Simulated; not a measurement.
# Lu2Se2O2, PBE: a self-consistent calculation at fixed positions

Program: an electronic-structure code (development build), plane waves with its own PAW datasets. The cell is a known structure type with other elements put in, then strained and with its atoms displaced. It was generated, and needn't be a real material.

## Input

Lengths are in Å, energies in eV and positions fractional. Keys for the starting density, mixing and convergence are left out.

```yaml
crystal:
  lattice:
    - [3.563135, 0.053116, 0.058016]
    - [0.053116, 3.599231, 0.118076]
    - [0.138165, 0.281197, 8.303803]
  atoms:
    - { symbol: Lu, position: [0.721493, 0.75116, 0.374969] }
    - { symbol: Lu, position: [0.269889, 0.26128, 0.628435] }
    - { symbol: Se, position: [0.23607, 0.256521, 0.181469] }
    - { symbol: Se, position: [0.717154, 0.729882, 0.821514] }
    - { symbol: O, position: [0.752715, 0.23658, 0.492094] }
    - { symbol: O, position: [0.236038, 0.751719, 0.500817] }
kpoints:
  mp_grid: { grid: [5, 5, 2], shift: [0.0, 0.0, 0.5] }
magnetization:
  spin_polarized: false
scf:
  occupations: { method: fermi_dirac }
  lower_state_search: "off"
hamiltonian:
  pseudopotentials: { kind: paw }
  xc: pbe
basis:
  ecutwfc: 420
```

## Result

- Free energy: -41544.8900 eV per cell, -6924.1483 eV per atom (its zero depends on the PAW datasets)
- Energy extrapolated to zero smearing: -41544.8322 eV per cell
- Valence electrons: 94
- k-points at the start of the run: 25
- Spin: not polarised

Electrons near each atom are the smooth valence density's integral over a sphere (radii in Å: Lu 1.40, Se 1.40, O 0.95). The spheres may overlap, only waves up to 11 Å⁻¹ are summed, and the values aren't ionic charges.

| Atom | Electrons |
|---|---|
| Lu 1 | 23.59 |
| Lu 2 | 23.46 |
| Se 3 | 14.85 |
| Se 4 | 14.86 |
| O 5 | 5.92 |
| O 6 | 5.93 |

Long-wave Fourier components of the smooth valence density, as its integral over the cell times exp(-iG·r), in electrons:

| h k l | d, Å | Re | Im |
|---|---|---|---|
| 0 0 1 | 8.287 | -31.5 | -0.03 |
| 0 0 2 | 4.144 | -6.71 | 0.80 |
| 0 1 0 | 3.592 | -2.74 | 0.00 |
| 1 0 0 | 3.561 | -6.62 | -0.33 |
| 0 1 1 | 3.378 | 4.38 | -2.13 |
| 1 0 1 | 3.309 | 8.03 | -2.49 |
| 1 0 -1 | 3.235 | -2.48 | 2.31 |
| 0 1 -1 | 3.219 | -5.27 | 1.73 |
| 0 1 2 | 2.807 | -47.0 | 1.71 |
| 0 0 3 | 2.762 | -4.28 | -0.80 |
| 1 0 2 | 2.744 | -47.0 | -2.09 |
| 1 0 -2 | 2.659 | 48.5 | 4.18 |
| 0 1 -2 | 2.630 | 47.8 | 0.43 |
| 1 1 0 | 2.565 | -41.4 | -2.66 |

This state isn't known to be the ground state.
